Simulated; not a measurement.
# Ho2Ir4, HSE06: a self-consistent calculation at fixed positions

Program: an electronic-structure code (development build), plane waves with its own PAW datasets. The cell is a known structure type with other elements put in, at an estimated volume. It was generated, and needn't be a real material.

## Input

Lengths are in Å, energies in eV and positions fractional. Keys for the starting density, mixing and convergence are left out.

```yaml
crystal:
  lattice:
    - [0.0, 3.720364, 3.720364]
    - [3.720364, 0.0, 3.720364]
    - [3.720364, 3.720364, 0.0]
  atoms:
    - { symbol: Ho, position: [0.0, 0.0, 0.0] }
    - { symbol: Ho, position: [0.25, 0.25, 0.25] }
    - { symbol: Ir, position: [0.625, 0.625, 0.625] }
    - { symbol: Ir, position: [0.125, 0.625, 0.625] }
    - { symbol: Ir, position: [0.625, 0.625, 0.125] }
    - { symbol: Ir, position: [0.625, 0.125, 0.625] }
kpoints:
  mp_grid: { grid: [3, 3, 3], shift: [0, 0, 0] }
magnetization:
  spin_polarized: false
scf:
  occupations: { method: fermi_dirac }
hamiltonian:
  pseudopotentials: { kind: paw }
  xc: hse06
basis:
  ecutwfc: 420
```

## Result

The hybrid ran on the mesh above. Its free energy and density were then corrected to a 4×4×4 mesh, by adding the change that a PBE run showed between the two meshes.

- Free energy: -70382.1499 eV per cell, -11730.3583 eV per atom (its zero depends on the PAW datasets)
- Valence electrons: 110
- Spin: not polarised

Electrons near each atom are the smooth valence density's integral over a sphere (radii in Å: Ho 1.40, Ir 1.40). The spheres may overlap, only waves up to 11 Å⁻¹ are summed, and the values aren't ionic charges.

| Atom | Electrons |
|---|---|
| Ho 1 | 18.92 |
| Ho 2 | 18.92 |
| Ir 3 | 16.30 |
| Ir 4 | 16.30 |
| Ir 5 | 16.30 |
| Ir 6 | 16.30 |

Long-wave Fourier components of the smooth valence density, as its integral over the cell times exp(-iG·r), in electrons:

| h k l | d, Å | Re | Im |
|---|---|---|---|
| 0 0 1 | 4.296 | -1.95 | 1.95 |
| 0 1 0 | 4.296 | -1.95 | 1.95 |
| 1 0 0 | 4.296 | -1.95 | 1.95 |
| 1 1 1 | 4.296 | -1.95 | -1.95 |
| 1 2 1 | 2.631 | 24.2 | 0.00 |
| 2 1 1 | 2.631 | 24.2 | 0.00 |
| 0 1 -1 | 2.631 | 24.2 | 0.00 |
| 1 0 -1 | 2.631 | 24.2 | 0.00 |
| 1 1 2 | 2.631 | 24.2 | 0.00 |
| 1 -1 0 | 2.631 | 24.2 | 0.00 |
| 0 1 2 | 2.244 | 20.3 | 20.4 |
| 0 2 1 | 2.244 | 20.3 | 20.4 |
| 1 0 2 | 2.244 | 20.4 | 20.4 |
| 1 2 2 | 2.244 | 20.3 | -20.4 |

This state isn't known to be the ground state.
